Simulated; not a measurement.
# Cs2Nd2Zn2Se6, a composed functional: a self-consistent calculation at fixed positions

Program: an electronic-structure code (development build), plane waves with its own PAW datasets. The cell is a known structure type with other elements put in, then strained and with its atoms displaced. It was generated, and needn't be a real material.

## Input

Lengths are in Å, energies in eV and positions fractional. Keys for the starting density, mixing and convergence are left out.

```yaml
crystal:
  lattice:
    - [4.297979, -0.01436, 0.015306]
    - [2.175757, -7.971516, 0.015846]
    - [-0.040629, 0.011666, -11.423082]
  atoms:
    - { symbol: Cs, position: [0.76673, 0.472189, 0.730798] }
    - { symbol: Cs, position: [0.322933, 0.474026, 0.250375] }
    - { symbol: Nd, position: [0.922623, 0.985969, 0.977249] }
    - { symbol: Nd, position: [0.982678, 0.998821, 0.496048] }
    - { symbol: Zn, position: [0.4807, 0.078927, 0.750439] }
    - { symbol: Zn, position: [0.492731, 0.919708, 0.270125] }
    - { symbol: Se, position: [0.465506, 0.228514, 0.945075] }
    - { symbol: Se, position: [0.584885, 0.788611, 0.411085] }
    - { symbol: Se, position: [0.62669, 0.755052, 0.106387] }
    - { symbol: Se, position: [0.310238, 0.201841, 0.566974] }
    - { symbol: Se, position: [0.080931, 0.9375, 0.753613] }
    - { symbol: Se, position: [0.014494, 0.130304, 0.250133] }
kpoints:
  mp_grid: { grid: [4, 3, 2], shift: [0.5, 0.0, 0.5] }
magnetization:
  spin_polarized: false
scf:
  occupations: { method: fermi_dirac }
  lower_state_search: "off"
hamiltonian:
  pseudopotentials: { kind: paw }
  xc: { exchange: pbe, correlation: vwn5 }
basis:
  ecutwfc: 420
```

## Result

- Free energy: -66031.0021 eV per cell, -5502.5835 eV per atom (its zero depends on the PAW datasets)
- Energy extrapolated to zero smearing: -66030.4863 eV per cell
- Valence electrons: 166
- k-points at the start of the run: 12
- Spin: not polarised

Electrons near each atom are the smooth valence density's integral over a sphere (radii in Å: Cs 1.40, Nd 1.40, Zn 1.40, Se 1.40). The spheres may overlap, only waves up to 11 Å⁻¹ are summed, and the values aren't ionic charges.

| Atom | Electrons |
|---|---|
| Cs 1 | 6.71 |
| Cs 2 | 6.71 |
| Nd 3 | 11.70 |
| Nd 4 | 11.62 |
| Zn 5 | 11.50 |
| Zn 6 | 12.19 |
| Se 7 | 15.25 |
| Se 8 | 15.62 |
| Se 9 | 15.15 |
| Se 10 | 15.28 |
| Se 11 | 15.31 |
| Se 12 | 15.13 |

Long-wave Fourier components of the smooth valence density, as its integral over the cell times exp(-iG·r), in electrons:

| h k l | d, Å | Re | Im |
|---|---|---|---|
| 0 0 1 | 11.423 | -2.71 | -4.89 |
| 0 1 0 | 7.964 | 64.3 | -6.16 |
| 0 1 -1 | 6.539 | -26.4 | -6.29 |
| 0 1 1 | 6.527 | 16.4 | 4.49 |
| 0 0 2 | 5.711 | -10.5 | 2.88 |
| 0 1 -2 | 4.646 | -2.33 | -10.5 |
| 0 1 2 | 4.637 | -5.46 | 5.52 |
| 1 1 0 | 4.156 | -14.3 | -12.5 |
| 1 0 0 | 4.143 | -17.6 | -2.42 |
| 0 2 0 | 3.982 | -2.37 | -2.84 |
| 1 1 -1 | 3.915 | 30.8 | 8.43 |
| 1 0 -1 | 3.902 | -16.1 | 5.41 |
| 1 1 1 | 3.897 | -15.8 | 23.8 |
| 1 0 1 | 3.886 | 6.67 | 19.2 |

This state isn't known to be the ground state.
